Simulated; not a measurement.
# F4Ge, PBE0: a self-consistent calculation at fixed positions

Program: an electronic-structure code (development build), plane waves with its own PAW datasets. The cell is strained, with displaced atoms. It was generated, and needn't be a real material.

## Input

Lengths are in Å, energies in eV and positions fractional. Keys for the starting density, mixing and convergence are left out.

```yaml
crystal:
  lattice:
    - [-2.795289, 2.84129, 2.793929]
    - [2.679715, -2.836774, 2.673839]
    - [2.827225, 2.868709, -2.789413]
  atoms:
    - { symbol: F, position: [0.374898, 0.368292, 0.35456] }
    - { symbol: F, position: [0.648382, 0.002574, 0.042219] }
    - { symbol: F, position: [0.967187, 0.984805, 0.64384] }
    - { symbol: F, position: [0.993634, 0.652178, 0.979367] }
    - { symbol: Ge, position: [0.979206, 1.5e-05, 0.97584] }
kpoints:
  mp_grid: { grid: [3, 3, 3], shift: [0, 0, 0] }
magnetization:
  spin_polarized: false
scf:
  occupations: { method: fermi_dirac }
hamiltonian:
  pseudopotentials: { kind: paw }
  xc: pbe0
basis:
  ecutwfc: 420
```

## Result

The hybrid ran on the mesh above. Its free energy and density were then corrected to a 5×5×5 mesh, by adding the change that a PBE run showed between the two meshes.

- Free energy: -7529.0927 eV per cell, -1505.8185 eV per atom (its zero depends on the PAW datasets)
- Valence electrons: 42
- k-points at the start of the run: 14
- Spin: not polarised

Electrons near each atom are the smooth valence density's integral over a sphere (radii in Å: F 0.96, Ge 1.40). The spheres may overlap, only waves up to 11 Å⁻¹ are summed, and the values aren't ionic charges.

| Atom | Electrons |
|---|---|
| F 1 | 6.71 |
| F 2 | 6.74 |
| F 3 | 6.87 |
| F 4 | 6.80 |
| Ge 5 | 15.54 |

Long-wave Fourier components of the smooth valence density, as its integral over the cell times exp(-iG·r), in electrons:

| h k l | d, Å | Re | Im |
|---|---|---|---|
| 0 0 1 | 3.985 | 14.9 | 0.69 |
| 1 0 -1 | 3.962 | 15.2 | -3.24 |
| 1 0 0 | 3.952 | 14.6 | 3.44 |
| 0 1 -1 | 3.944 | 16.3 | -0.30 |
| 1 -1 0 | 3.940 | 15.6 | 1.49 |
| 0 1 0 | 3.798 | 14.8 | 0.96 |
| 1 -1 1 | 2.855 | -2.60 | 2.35 |
| 1 -1 -1 | 2.752 | -4.21 | -1.19 |
| 1 1 -1 | 2.732 | -3.40 | -0.59 |
| 0 1 -2 | 2.324 | 6.21 | 12.5 |
| 2 -1 0 | 2.309 | 5.29 | -8.04 |
| 1 0 -2 | 2.298 | 3.95 | 7.59 |
| 1 0 1 | 2.292 | 6.53 | 14.9 |
| 1 1 -2 | 2.285 | 4.13 | 7.71 |

This state isn't known to be the ground state.
